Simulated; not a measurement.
# Si2S2Zr2, r2SCAN: a self-consistent calculation at fixed positions

Program: an electronic-structure code (development build), plane waves with its own PAW datasets. The cell is a known structure type with other elements put in, at an estimated volume. It was generated, and needn't be a real material.

## Input

Lengths are in Å, energies in eV and positions fractional. Keys for the starting density, mixing and convergence are left out.

```yaml
crystal:
  lattice:
    - [3.485448, 0.0, 0.0]
    - [0.0, 3.485448, 0.0]
    - [0.0, 0.0, 8.040382]
  atoms:
    - { symbol: Si, position: [0.0, 0.0, 0.0] }
    - { symbol: Si, position: [0.5, 0.5, 0.0] }
    - { symbol: S, position: [0.5, 0.0, 0.6219] }
    - { symbol: S, position: [0.0, 0.5, 0.3781] }
    - { symbol: Zr, position: [0.5, 0.0, 0.2574] }
    - { symbol: Zr, position: [0.0, 0.5, 0.7426] }
kpoints:
  mp_grid: { grid: [5, 5, 3], shift: [0.0, 0.0, 0.5] }
magnetization:
  spin_polarized: false
scf:
  occupations: { method: cold, width: 0.0967 }
  lower_state_search: "off"
hamiltonian:
  pseudopotentials: { kind: paw }
  xc: r2scan
basis:
  ecutwfc: 500
```

## Result

- Free energy: -11487.6142 eV per cell, -1914.6024 eV per atom (its zero depends on the PAW datasets)
- Energy extrapolated to zero smearing: -11487.6134 eV per cell
- Valence electrons: 44
- k-points at the start of the run: 12
- Spin: not polarised

Electrons near each atom are the smooth valence density's integral over a sphere (radii in Å: Si 1.40, S 1.32, Zr 1.40). The spheres may overlap, only waves up to 11 Å⁻¹ are summed, and the values aren't ionic charges.

| Atom | Electrons |
|---|---|
| Si 1 | 3.84 |
| Si 2 | 3.84 |
| S 3 | 5.51 |
| S 4 | 5.51 |
| Zr 5 | 10.17 |
| Zr 6 | 10.17 |

Long-wave Fourier components of the smooth valence density, as its integral over the cell times exp(-iG·r), in electrons:

| h k l | d, Å | Re | Im |
|---|---|---|---|
| 0 0 1 | 8.040 | -1.93 | 0.00 |
| 0 0 2 | 4.020 | -11.3 | 0.00 |
| 0 1 1 | 3.198 | 0.00 | -8.61 |
| 0 1 -1 | 3.198 | 0.00 | 8.61 |
| 1 0 1 | 3.198 | 0.00 | 8.61 |
| 1 0 -1 | 3.198 | 0.00 | -8.61 |
| 0 0 3 | 2.680 | 5.50 | 0.00 |
| 0 1 2 | 2.634 | 0.00 | -3.32 |
| 0 1 -2 | 2.634 | 0.00 | 3.32 |
| 1 0 2 | 2.634 | 0.00 | 3.32 |
| 1 0 -2 | 2.634 | 0.00 | -3.32 |
| 1 1 0 | 2.465 | -11.5 | 0.00 |
| 1 -1 0 | 2.465 | -11.5 | 0.00 |
| 1 1 1 | 2.356 | 3.39 | 0.00 |

This state isn't known to be the ground state.
